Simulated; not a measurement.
# Tb2Ge4Co4, PBE: a self-consistent calculation at fixed positions

Program: an electronic-structure code (development build), plane waves with its own PAW datasets. The cell is strained, with displaced atoms. It was generated, and needn't be a real material.

## Input

Lengths are in Å, energies in eV and positions fractional. Keys for the starting density, mixing and convergence are left out.

```yaml
crystal:
  lattice:
    - [-1.960991, 1.972624, 4.971543]
    - [3.921812, -0.019254, 0.007515]
    - [-0.038508, 7.89332, -0.016275]
  atoms:
    - { symbol: Tb, position: [0.009818, 0.009781, 0.013615] }
    - { symbol: Tb, position: [0.989038, 0.052334, 0.499892] }
    - { symbol: Ge, position: [0.751068, 0.37215, 0.302822] }
    - { symbol: Ge, position: [0.723967, 0.407363, 0.816317] }
    - { symbol: Ge, position: [0.271602, 0.595082, 0.196786] }
    - { symbol: Ge, position: [0.222617, 0.623087, 0.659864] }
    - { symbol: Co, position: [0.527825, 0.273274, 0.616126] }
    - { symbol: Co, position: [0.53349, 0.264641, 0.105248] }
    - { symbol: Co, position: [0.499576, 0.733308, 0.875368] }
    - { symbol: Co, position: [0.499557, 0.783826, 0.387407] }
kpoints:
  mp_grid: { grid: [4, 5, 3], shift: [0.0, 0.5, 0.0] }
magnetization:
  spin_polarized: false
scf:
  occupations: { method: fermi_dirac }
  lower_state_search: "off"
hamiltonian:
  pseudopotentials: { kind: paw }
  xc: pbe
basis:
  ecutwfc: 420
```

## Result

- Free energy: -57565.7079 eV per cell, -5756.5708 eV per atom (its zero depends on the PAW datasets)
- Energy extrapolated to zero smearing: -57564.8399 eV per cell
- Valence electrons: 162
- k-points at the start of the run: 31
- Spin: not polarised

Electrons near each atom are the smooth valence density's integral over a sphere (radii in Å: Tb 1.40, Ge 1.40, Co 1.39). The spheres may overlap, only waves up to 11 Å⁻¹ are summed, and the values aren't ionic charges.

| Atom | Electrons |
|---|---|
| Tb 1 | 16.92 |
| Tb 2 | 17.02 |
| Ge 3 | 13.50 |
| Ge 4 | 13.92 |
| Ge 5 | 13.42 |
| Ge 6 | 13.46 |
| Co 7 | 16.95 |
| Co 8 | 17.17 |
| Co 9 | 17.05 |
| Co 10 | 17.23 |

Long-wave Fourier components of the smooth valence density, as its integral over the cell times exp(-iG·r), in electrons:

| h k l | d, Å | Re | Im |
|---|---|---|---|
| 0 0 1 | 7.348 | -1.88 | -1.46 |
| 1 0 1 | 5.071 | -2.97 | 0.23 |
| 1 0 0 | 4.979 | -30.6 | 5.97 |
| 0 0 2 | 3.674 | 5.09 | -3.76 |
| 1 0 2 | 3.664 | -4.61 | -6.82 |
| 0 1 0 | 3.654 | -8.87 | -5.45 |
| 1 -1 0 | 3.644 | -3.55 | 3.60 |
| 1 0 -1 | 3.562 | -1.49 | 3.17 |
| 1 -1 1 | 3.469 | 12.5 | -4.80 |
| 0 1 1 | 3.447 | -4.88 | -3.46 |
| 0 1 -1 | 3.121 | 0.65 | 3.87 |
| 1 -1 -1 | 3.093 | 1.42 | -10.2 |
| 1 -1 2 | 2.796 | 7.04 | 4.77 |
| 0 1 2 | 2.768 | 9.43 | -1.43 |

This state isn't known to be the ground state.
